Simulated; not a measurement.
# Pb2Fe2O6, PBEsol +U: a self-consistent calculation at fixed positions

Program: an electronic-structure code (development build), plane waves with its own PAW datasets. The cell is a known structure type with other elements put in, then strained and with its atoms displaced. It was generated, and needn't be a real material.

## Input

Lengths are in Å, energies in eV and positions fractional. Keys for the starting density, mixing and convergence are left out.

```yaml
crystal:
  lattice:
    - [5.454812, -0.003979, -0.030036]
    - [-2.730852, 4.750237, 0.017856]
    - [-2.753446, 1.587455, 4.500665]
  atoms:
    - { symbol: Pb, position: [0.003185, 0.00866, 0.998924] }
    - { symbol: Pb, position: [0.482952, 0.507226, 0.49758] }
    - { symbol: Fe, position: [0.211034, 0.766637, 0.683092], spin: 0.48 }
    - { symbol: Fe, position: [0.719536, 0.271158, 0.173914], spin: 0.48 }
    - { symbol: O, position: [0.389704, 0.078809, 0.842519] }
    - { symbol: O, position: [0.956219, 0.469212, 0.873362] }
    - { symbol: O, position: [0.530597, 0.614455, 0.844092] }
    - { symbol: O, position: [0.411786, 0.104136, 0.359663] }
    - { symbol: O, position: [0.044491, 0.60483, 0.338149] }
    - { symbol: O, position: [0.90088, 0.977435, 0.372234] }
kpoints:
  mp_grid: { grid: [4, 4, 4], shift: [0.0, 0.0, 0.5] }
magnetization:
  spin_polarized: true
scf:
  occupations: { method: fermi_dirac }
hamiltonian:
  pseudopotentials: { kind: paw }
  xc: pbesol
  hubbard:
    projectors: all-electron-ortho-atomic
    sites: [{ species: Fe, l: d, u: 3.4, j: 0.93 }]
    double_counting: amf
basis:
  ecutwfc: 420
```

## Result

- Free energy: -35769.2385 eV per cell, -3576.9238 eV per atom (its zero depends on the PAW datasets)
- Energy extrapolated to zero smearing: -35769.1769 eV per cell
- Valence electrons: 96
- k-points at the start of the run: 32
- Spin: collinear
- Total spin moment of the cell: about 0.9 μB

Electrons near each atom are the smooth valence density's integral over a sphere (radii in Å: Pb 1.40, Fe 1.40, O 0.95). The spheres may overlap, only waves up to 11 Å⁻¹ are summed, and the values aren't ionic charges. The spin moments are the program's own, from other spheres that don't overlap.

| Atom | Electrons | Spin moment, μB |
|---|---|---|
| Pb 1 | 12.14 | -0.03 |
| Pb 2 | 12.09 | -0.03 |
| Fe 3 | 16.55 | 0.56 |
| Fe 4 | 15.98 | 0.60 |
| O 5 | 5.66 | -0.03 |
| O 6 | 5.67 | -0.03 |
| O 7 | 5.66 | -0.04 |
| O 8 | 5.64 | -0.04 |
| O 9 | 5.67 | -0.04 |
| O 10 | 5.65 | -0.02 |

Long-wave Fourier components of the smooth valence density, as its integral over the cell times exp(-iG·r), in electrons:

| h k l | d, Å | Re | Im |
|---|---|---|---|
| 0 0 1 | 4.484 | 0.41 | 0.45 |
| 1 -1 -1 | 4.479 | -1.17 | -0.62 |
| 0 1 0 | 4.476 | 0.37 | 0.68 |
| 1 0 0 | 4.447 | 1.43 | -3.20 |
| 1 0 -1 | 3.884 | -10.1 | 14.1 |
| 0 1 1 | 3.881 | -11.8 | -15.5 |
| 1 -1 0 | 3.852 | -10.1 | -13.4 |
| 1 -1 -2 | 2.755 | 27.6 | -4.89 |
| 0 1 -1 | 2.743 | 25.1 | -7.48 |
| 1 -2 -1 | 2.740 | 24.4 | 0.09 |
| 1 1 0 | 2.736 | 25.7 | 2.70 |
| 1 0 1 | 2.729 | 26.5 | 7.74 |
| 2 -1 -1 | 2.727 | 25.8 | 3.67 |
| 1 0 -2 | 2.348 | -1.10 | 1.13 |

This state isn't known to be the ground state.
